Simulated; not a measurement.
# Sc2Pt6, PBE: a self-consistent calculation at fixed positions

Program: an electronic-structure code (development build), plane waves with its own PAW datasets. The cell is a slab in vacuum. It was generated, and needn't be a real material.

## Input

Lengths are in Å, energies in eV and positions fractional. Keys for the starting density, mixing and convergence are left out.

```yaml
crystal:
  lattice:
    - [4.046656, 0.0, 0.0]
    - [0.00613, -4.068274, 0.0]
    - [0.0, 0.0, 18.098542]
  atoms:
    - { symbol: Sc, position: [0.996176, 0.01122, 0.051892] }
    - { symbol: Sc, position: [0.001949, 0.949693, 0.280637] }
    - { symbol: Pt, position: [0.034431, 0.492742, 0.165092] }
    - { symbol: Pt, position: [0.956188, 0.494925, 0.386684] }
    - { symbol: Pt, position: [0.501123, 0.498408, 0.051146] }
    - { symbol: Pt, position: [0.5147, 0.476643, 0.284727] }
    - { symbol: Pt, position: [0.498748, 0.975776, 0.175613] }
    - { symbol: Pt, position: [0.493894, 0.020838, 0.38421] }
kpoints:
  mp_grid: { grid: [5, 5, 1], shift: [0.5, 0.0, 0.0] }
magnetization:
  spin_polarized: false
scf:
  occupations: { method: fermi_dirac }
  lower_state_search: "off"
hamiltonian:
  pseudopotentials: { kind: paw }
  xc: pbe
basis:
  ecutwfc: 420
```

## Result

- Free energy: -79413.2144 eV per cell, -9926.6518 eV per atom (its zero depends on the PAW datasets)
- Energy extrapolated to zero smearing: -79413.1080 eV per cell
- Valence electrons: 130
- k-points at the start of the run: 13
- Spin: not polarised

Electrons near each atom are the smooth valence density's integral over a sphere (radii in Å: Sc 1.40, Pt 1.40). The spheres may overlap, only waves up to 11 Å⁻¹ are summed, and the values aren't ionic charges.

| Atom | Electrons |
|---|---|
| Sc 1 | 9.41 |
| Sc 2 | 9.79 |
| Pt 3 | 16.94 |
| Pt 4 | 16.92 |
| Pt 5 | 16.86 |
| Pt 6 | 17.08 |
| Pt 7 | 16.95 |
| Pt 8 | 16.92 |

Long-wave Fourier components of the smooth valence density, as its integral over the cell times exp(-iG·r), in electrons:

| h k l | d, Å | Re | Im |
|---|---|---|---|
| 0 0 1 | 18.099 | 11.4 | -91.4 |
| 0 0 2 | 9.049 | -17.0 | -0.26 |
| 0 0 3 | 6.033 | 15.0 | -24.3 |
| 0 0 4 | 4.525 | -18.1 | -5.42 |
| 0 1 0 | 4.068 | -12.1 | -0.96 |
| 1 0 0 | 4.047 | -12.3 | 1.59 |
| 0 1 1 | 3.969 | -4.64 | 8.53 |
| 0 1 -1 | 3.969 | -4.86 | -5.47 |
| 1 0 1 | 3.949 | -2.62 | 4.38 |
| 1 0 -1 | 3.949 | -3.97 | -12.1 |
| 0 1 2 | 3.711 | 1.23 | -0.65 |
| 0 1 -2 | 3.711 | -4.02 | -3.56 |
| 1 0 2 | 3.694 | -3.74 | 0.47 |
| 1 0 -2 | 3.694 | 7.72 | 1.65 |

This state isn't known to be the ground state.
